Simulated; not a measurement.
# InVO3, r2SCAN: a self-consistent calculation at fixed positions

Program: an electronic-structure code (development build), plane waves with its own PAW datasets. The cell is a known structure type with other elements put in, at an estimated volume. It was generated, and needn't be a real material.

## Input

Lengths are in Å, energies in eV and positions fractional. Keys for the starting density, mixing and convergence are left out.

```yaml
crystal:
  lattice:
    - [3.687794, 0.0, 0.0]
    - [0.0, 3.687794, 0.0]
    - [0.0, 0.0, 3.687794]
  atoms:
    - { symbol: In, position: [0.5, 0.5, 0.5] }
    - { symbol: V, position: [0.0, 0.0, 0.0] }
    - { symbol: O, position: [0.5, 0.0, 0.0] }
    - { symbol: O, position: [0.0, 0.5, 0.0] }
    - { symbol: O, position: [0.0, 0.0, 0.5] }
kpoints:
  mp_grid: { grid: [5, 5, 5], shift: [0.0, 0.0, 0.0] }
magnetization:
  spin_polarized: false
scf:
  occupations: { method: fermi_dirac }
  lower_state_search: "off"
hamiltonian:
  pseudopotentials: { kind: paw }
  xc: r2scan
basis:
  ecutwfc: 500
```

## Result

- Free energy: -10235.8730 eV per cell, -2047.1746 eV per atom (its zero depends on the PAW datasets)
- Energy extrapolated to zero smearing: -10235.8207 eV per cell
- Valence electrons: 44
- k-points at the start of the run: 10
- Spin: not polarised

Electrons near each atom are the smooth valence density's integral over a sphere (radii in Å: In 1.40, V 1.40, O 0.95). The spheres may overlap, only waves up to 11 Å⁻¹ are summed, and the values aren't ionic charges.

| Atom | Electrons |
|---|---|
| In 1 | 11.27 |
| V 2 | 14.40 |
| O 3 | 5.82 |
| O 4 | 5.82 |
| O 5 | 5.82 |

Long-wave Fourier components of the smooth valence density, as its integral over the cell times exp(-iG·r), in electrons:

| h k l | d, Å | Re | Im |
|---|---|---|---|
| 0 0 1 | 3.688 | 5.54 | 0.00 |
| 0 1 0 | 3.688 | 5.54 | 0.00 |
| 1 0 0 | 3.688 | 5.54 | 0.00 |
| 0 1 1 | 2.608 | 9.91 | 0.00 |
| 0 1 -1 | 2.608 | 9.91 | 0.00 |
| 1 0 1 | 2.608 | 9.91 | 0.00 |
| 1 0 -1 | 2.608 | 9.91 | 0.00 |
| 1 1 0 | 2.608 | 9.91 | 0.00 |
| 1 -1 0 | 2.608 | 9.91 | 0.00 |
| 1 1 1 | 2.129 | -9.11 | 0.00 |
| 1 1 -1 | 2.129 | -9.11 | 0.00 |
| 1 -1 1 | 2.129 | -9.11 | 0.00 |
| 1 -1 -1 | 2.129 | -9.11 | 0.00 |
| 0 0 2 | 1.844 | 17.5 | 0.00 |

This state isn't known to be the ground state.
